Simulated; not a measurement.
# GaCo, r2SCAN: a self-consistent calculation at fixed positions

Program: an electronic-structure code (development build), plane waves with its own PAW datasets. The cell is strained, with displaced atoms. It was generated, and needn't be a real material.

## Input

Lengths are in Å, energies in eV and positions fractional. Keys for the starting density, mixing and convergence are left out.

```yaml
crystal:
  lattice:
    - [2.951412, -0.03512, -0.007771]
    - [-0.03512, 2.913235, -0.01988]
    - [-0.007771, -0.01988, 3.00548]
  atoms:
    - { symbol: Ga, position: [0.483459, 0.509808, 0.508807] }
    - { symbol: Co, position: [0.01216, 0.931897, 0.98422] }
kpoints:
  mp_grid: { grid: [6, 6, 6], shift: [0.0, 0.5, 0.0] }
magnetization:
  spin_polarized: false
scf:
  occupations: { method: fermi_dirac, width: 0.0178 }
  lower_state_search: "off"
hamiltonian:
  pseudopotentials: { kind: paw }
  xc: r2scan
basis:
  ecutwfc: 500
```

## Result

- Free energy: -8921.8370 eV per cell, -4460.9185 eV per atom (its zero depends on the PAW datasets)
- Energy extrapolated to zero smearing: -8921.8362 eV per cell
- Valence electrons: 30
- k-points at the start of the run: 108
- Spin: not polarised

Electrons near each atom are the smooth valence density's integral over a sphere (radii in Å: Ga 1.40, Co 1.39). The spheres may overlap, only waves up to 11 Å⁻¹ are summed, and the values aren't ionic charges.

| Atom | Electrons |
|---|---|
| Ga 1 | 12.35 |
| Co 2 | 16.83 |

Long-wave Fourier components of the smooth valence density, as its integral over the cell times exp(-iG·r), in electrons:

| h k l | d, Å | Re | Im |
|---|---|---|---|
| 0 0 1 | 3.005 | 3.53 | 1.78 |
| 1 0 0 | 2.951 | 3.56 | -1.91 |
| 0 1 0 | 2.912 | 2.39 | 5.77 |
| 1 0 -1 | 2.111 | 17.0 | -0.60 |
| 0 1 -1 | 2.106 | 16.6 | 3.18 |
| 1 0 1 | 2.100 | 17.1 | 0.58 |
| 1 -1 0 | 2.098 | 15.8 | -3.63 |
| 0 1 1 | 2.077 | 15.6 | 4.13 |
| 1 1 0 | 2.048 | 16.2 | 3.66 |
| 1 -1 1 | 1.725 | 1.57 | -3.97 |
| 1 -1 -1 | 1.716 | 0.87 | -6.06 |
| 1 1 -1 | 1.703 | 1.93 | 1.47 |
| 1 1 1 | 1.682 | 1.31 | 3.62 |
| 0 0 2 | 1.503 | 12.4 | 0.81 |

This state isn't known to be the ground state.
